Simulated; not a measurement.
# O3Ni2Y, r2SCAN: a self-consistent calculation at fixed positions

Program: an electronic-structure code (development build), plane waves with its own PAW datasets. The cell is a known structure type with other elements put in, at an estimated volume. It was generated, and needn't be a real material.

## Input

Lengths are in Å, energies in eV and positions fractional. Keys for the starting density, mixing and convergence are left out.

```yaml
crystal:
  lattice:
    - [3.79361917, 0.0, 0.0]
    - [1.89680959, -5.57897355, 0.0]
    - [0.0, 0.0, -3.37028335]
  atoms:
    - { symbol: O, position: [0.5, 0.0, 0.0] }
    - { symbol: Ni, position: [0.3342, 0.3316, 0.0] }
    - { symbol: Ni, position: [0.6658, 0.6684, 0.0] }
    - { symbol: O, position: [0.1699, 0.6602, 0.0] }
    - { symbol: O, position: [0.8301, 0.3398, 0.0] }
    - { symbol: "Y", position: [0.0, 0.0, 0.5] }
kpoints:
  mp_grid: { grid: [5, 3, 5], shift: [0.5, 0.0, 0.0] }
magnetization:
  spin_polarized: false
scf:
  occupations: { method: methfessel_paxton, width: 0.1699 }
  lower_state_search: "off"
hamiltonian:
  pseudopotentials: { kind: paw }
  xc: r2scan
basis:
  ecutwfc: 500
```

## Result

- Free energy: -17259.0355 eV per cell, -2876.5059 eV per atom (its zero depends on the PAW datasets)
- Energy extrapolated to zero smearing: -17259.0363 eV per cell
- Valence electrons: 65
- k-points at the start of the run: 24
- Spin: not polarised

Electrons near each atom are the smooth valence density's integral over a sphere (radii in Å: O 0.95, Ni 1.38, Y 1.40). The spheres may overlap, only waves up to 11 Å⁻¹ are summed, and the values aren't ionic charges.

| Atom | Electrons |
|---|---|
| O 1 | 5.80 |
| Ni 2 | 18.66 |
| Ni 3 | 18.66 |
| O 4 | 5.79 |
| O 5 | 5.79 |
| Y 6 | 8.73 |

Long-wave Fourier components of the smooth valence density, as its integral over the cell times exp(-iG·r), in electrons:

| h k l | d, Å | Re | Im |
|---|---|---|---|
| 0 1 0 | 5.579 | -8.12 | 0.00 |
| 1 1 0 | 3.592 | -8.72 | 0.00 |
| 1 0 0 | 3.592 | -8.72 | 0.00 |
| 0 0 1 | 3.370 | 36.8 | 0.00 |
| 0 1 1 | 2.885 | -18.2 | 0.00 |
| 0 1 -1 | 2.885 | -18.2 | 0.00 |
| 0 2 0 | 2.789 | -8.34 | 0.00 |
| 1 2 0 | 2.656 | 17.7 | 0.00 |
| 1 -1 0 | 2.656 | 17.7 | 0.00 |
| 1 1 1 | 2.458 | -16.5 | 0.00 |
| 1 1 -1 | 2.458 | -16.5 | 0.00 |
| 1 0 1 | 2.458 | -16.5 | 0.00 |
| 1 0 -1 | 2.458 | -16.5 | 0.00 |
| 0 2 1 | 2.149 | -14.4 | 0.00 |

This state isn't known to be the ground state.
